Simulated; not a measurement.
# KHF2, LDA: a self-consistent calculation at fixed positions

Program: an electronic-structure code (development build), plane waves with its own PAW datasets. The cell is a known structure type with other elements put in, at an estimated volume. It was generated, and needn't be a real material.

## Input

Lengths are in Å, energies in eV and positions fractional. Keys for the starting density, mixing and convergence are left out.

```yaml
crystal:
  lattice:
    - [1.284083, -3.525103, 0.0]
    - [0.0, 1.996419, -3.176402]
    - [4.196589, 3.525103, 0.0]
  atoms:
    - { symbol: K, position: [0.0, 0.0, 0.0] }
    - { symbol: H, position: [0.5, 0.5, 0.5] }
    - { symbol: F, position: [0.41, 0.59, 0.23] }
    - { symbol: F, position: [0.59, 0.41, 0.77] }
kpoints:
  mp_grid: { grid: [6, 6, 4], shift: [0.0, 0.0, 0.0] }
magnetization:
  spin_polarized: false
scf:
  occupations: { method: gaussian, width: 0.1648 }
  lower_state_search: "off"
hamiltonian:
  pseudopotentials: { kind: paw }
  xc: lda
basis:
  ecutwfc: 420
```

## Result

- Free energy: -3102.1459 eV per cell, -775.5365 eV per atom (its zero depends on the PAW datasets)
- Energy extrapolated to zero smearing: -3102.1459 eV per cell
- Valence electrons: 24
- k-points at the start of the run: 47
- Spin: not polarised

Electrons near each atom are the smooth valence density's integral over a sphere (radii in Å: K 1.40, H 0.66, F 0.96). The spheres may overlap, only waves up to 11 Å⁻¹ are summed, and the values aren't ionic charges.

| Atom | Electrons |
|---|---|
| K 1 | 7.96 |
| H 2 | 0.50 |
| F 3 | 6.67 |
| F 4 | 6.67 |

Long-wave Fourier components of the smooth valence density, as the integral over the cell of the density times exp(-iG·r), in electrons:

| h k l | d, Å | Re | Im |
|---|---|---|---|
| 0 0 1 | 5.035 | 8.03 | 0.00 |
| 1 -1 -1 | 3.176 | -4.68 | 0.00 |
| 0 1 0 | 3.176 | -4.68 | 0.00 |
| 1 0 0 | 3.176 | -4.68 | 0.00 |
| 0 1 1 | 2.985 | 10.2 | 0.00 |
| 1 0 -1 | 2.985 | 10.2 | 0.00 |
| 1 -1 0 | 2.985 | 10.2 | 0.00 |
| 0 0 2 | 2.517 | -5.04 | 0.00 |
| 0 1 -1 | 2.463 | -1.71 | 0.00 |
| 1 -1 -2 | 2.463 | -1.71 | 0.00 |
| 1 0 1 | 2.463 | -1.71 | 0.00 |
| 0 1 2 | 2.212 | 11.6 | 0.00 |
| 1 0 -2 | 2.212 | 11.6 | 0.00 |
| 1 -1 1 | 2.212 | 11.6 | 0.00 |

This state isn't known to be the ground state.
